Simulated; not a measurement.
# V2Eu2O4, a composed functional: a self-consistent calculation at fixed positions

Program: an electronic-structure code (development build), plane waves with its own PAW datasets. The cell is a known structure type with other elements put in, at an estimated volume. It was generated, and needn't be a real material.

## Input

Lengths are in Å, energies in eV and positions fractional. Keys for the starting density, mixing and convergence are left out.

```yaml
crystal:
  lattice:
    - [3.532208, 0.0, 0.0]
    - [-1.7661035, 3.05898436, 0.0]
    - [0.0, 0.0, 12.45347719]
  atoms:
    - { symbol: V, position: [0.3333, 0.6667, 0.25] }
    - { symbol: V, position: [0.6666, 0.3333, 0.75] }
    - { symbol: Eu, position: [0.0, 0.0, 0.0] }
    - { symbol: Eu, position: [0.0, 0.0, 0.5] }
    - { symbol: O, position: [0.3333, 0.6667, 0.08994] }
    - { symbol: O, position: [0.6666, 0.3333, 0.58994] }
    - { symbol: O, position: [0.3333, 0.6667, 0.41006] }
    - { symbol: O, position: [0.6667, 0.3334, 0.91006] }
kpoints:
  mp_grid: { grid: [6, 6, 2], shift: [0.0, 0.0, 0.0] }
magnetization:
  spin_polarized: false
scf:
  occupations: { method: fermi_dirac }
  lower_state_search: "off"
hamiltonian:
  pseudopotentials: { kind: paw }
  xc: { exchange: { rpw86: 0.25, rpbe: 0.75 }, correlation: pbe }
basis:
  ecutwfc: 420
```

## Result

- Free energy: -25697.4853 eV per cell, -3212.1857 eV per atom (its zero depends on the PAW datasets)
- Energy extrapolated to zero smearing: -25696.6653 eV per cell
- Valence electrons: 84
- k-points at the start of the run: 40
- Spin: not polarised

Electrons near each atom are the smooth valence density's integral over a sphere (radii in Å: V 1.40, Eu 1.40, O 0.95). The spheres may overlap, only waves up to 11 Å⁻¹ are summed, and the values aren't ionic charges.

| Atom | Electrons |
|---|---|
| V 1 | 11.93 |
| V 2 | 11.93 |
| Eu 3 | 14.92 |
| Eu 4 | 14.92 |
| O 5 | 5.70 |
| O 6 | 5.70 |
| O 7 | 5.70 |
| O 8 | 5.70 |

Long-wave Fourier components of the smooth valence density, as its integral over the cell times exp(-iG·r), in electrons:

| h k l | d, Å | Re | Im |
|---|---|---|---|
| 0 0 2 | 6.227 | 15.6 | 0.00 |
| 0 0 4 | 3.113 | 25.4 | 0.00 |
| 0 1 0 | 3.059 | 2.23 | 0.00 |
| 1 0 0 | 3.059 | 2.23 | 0.00 |
| 1 -1 0 | 3.059 | 2.23 | -0.01 |
| 0 1 1 | 2.971 | 22.4 | 0.00 |
| 0 1 -1 | 2.971 | -22.4 | 0.00 |
| 1 0 1 | 2.971 | -22.4 | 0.00 |
| 1 0 -1 | 2.971 | 22.4 | 0.01 |
| 1 -1 1 | 2.971 | 22.4 | 0.01 |
| 1 -1 -1 | 2.971 | -22.4 | -0.01 |
| 0 1 2 | 2.746 | 21.8 | 0.00 |
| 0 1 -2 | 2.746 | 21.8 | 0.00 |
| 1 0 2 | 2.746 | 21.8 | 0.00 |

This state isn't known to be the ground state.
